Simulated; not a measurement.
# Lu2Si2Au2, PBE: a self-consistent calculation at fixed positions

Program: an electronic-structure code (development build), plane waves with its own PAW datasets. The cell is strained, with displaced atoms. It was generated, and needn't be a real material.

## Input

Lengths are in Å, energies in eV and positions fractional. Keys for the starting density, mixing and convergence are left out.

```yaml
crystal:
  lattice:
    - [2.113294, 3.719253, -0.019581]
    - [-2.144971, 3.737542, -0.007735]
    - [-0.019853, -0.02643, 7.241497]
  atoms:
    - { symbol: Lu, position: [0.06692, 0.053447, 0.962738] }
    - { symbol: Lu, position: [0.022535, 0.934799, 0.528739] }
    - { symbol: Si, position: [0.437223, 0.302395, 0.277367] }
    - { symbol: Si, position: [0.39752, 0.344259, 0.683005] }
    - { symbol: Au, position: [0.69006, 0.696997, 0.23415] }
    - { symbol: Au, position: [0.678129, 0.577171, 0.770559] }
kpoints:
  mp_grid: { grid: [5, 5, 3], shift: [0.5, 0.0, 0.0] }
magnetization:
  spin_polarized: false
scf:
  occupations: { method: fermi_dirac }
  lower_state_search: "off"
hamiltonian:
  pseudopotentials: { kind: paw }
  xc: pbe
basis:
  ecutwfc: 420
```

## Result

- Free energy: -57035.4899 eV per cell, -9505.9150 eV per atom (its zero depends on the PAW datasets)
- Energy extrapolated to zero smearing: -57035.4508 eV per cell
- Valence electrons: 96
- k-points at the start of the run: 38
- Spin: not polarised

Electrons near each atom are the smooth valence density's integral over a sphere (radii in Å: Lu 1.40, Si 1.40, Au 1.40). The spheres may overlap, only waves up to 11 Å⁻¹ are summed, and the values aren't ionic charges.

| Atom | Electrons |
|---|---|
| Lu 1 | 23.04 |
| Lu 2 | 23.14 |
| Si 3 | 3.57 |
| Si 4 | 4.39 |
| Au 5 | 18.09 |
| Au 6 | 18.45 |

Long-wave Fourier components of the smooth valence density, as the integral over the cell of the density times exp(-iG·r), in electrons:

| h k l | d, Å | Re | Im |
|---|---|---|---|
| 0 0 1 | 7.241 | 1.79 | 9.17 |
| 1 1 0 | 3.728 | 21.4 | -27.2 |
| 0 1 0 | 3.711 | 17.4 | 17.6 |
| 1 0 0 | 3.684 | 22.3 | 12.8 |
| 0 0 2 | 3.621 | 5.72 | 1.91 |
| 1 1 -1 | 3.325 | -11.8 | -35.8 |
| 1 1 1 | 3.305 | 1.06 | -4.75 |
| 0 1 1 | 3.304 | 4.79 | -10.6 |
| 0 1 -1 | 3.301 | -7.17 | -9.92 |
| 1 0 -1 | 3.295 | -4.95 | -8.03 |
| 1 0 1 | 3.272 | 0.79 | 4.83 |
| 1 1 -2 | 2.607 | 24.2 | 8.28 |
| 1 0 -2 | 2.593 | 34.6 | -25.9 |
| 0 1 2 | 2.593 | 43.8 | -11.5 |

This state isn't known to be the ground state.
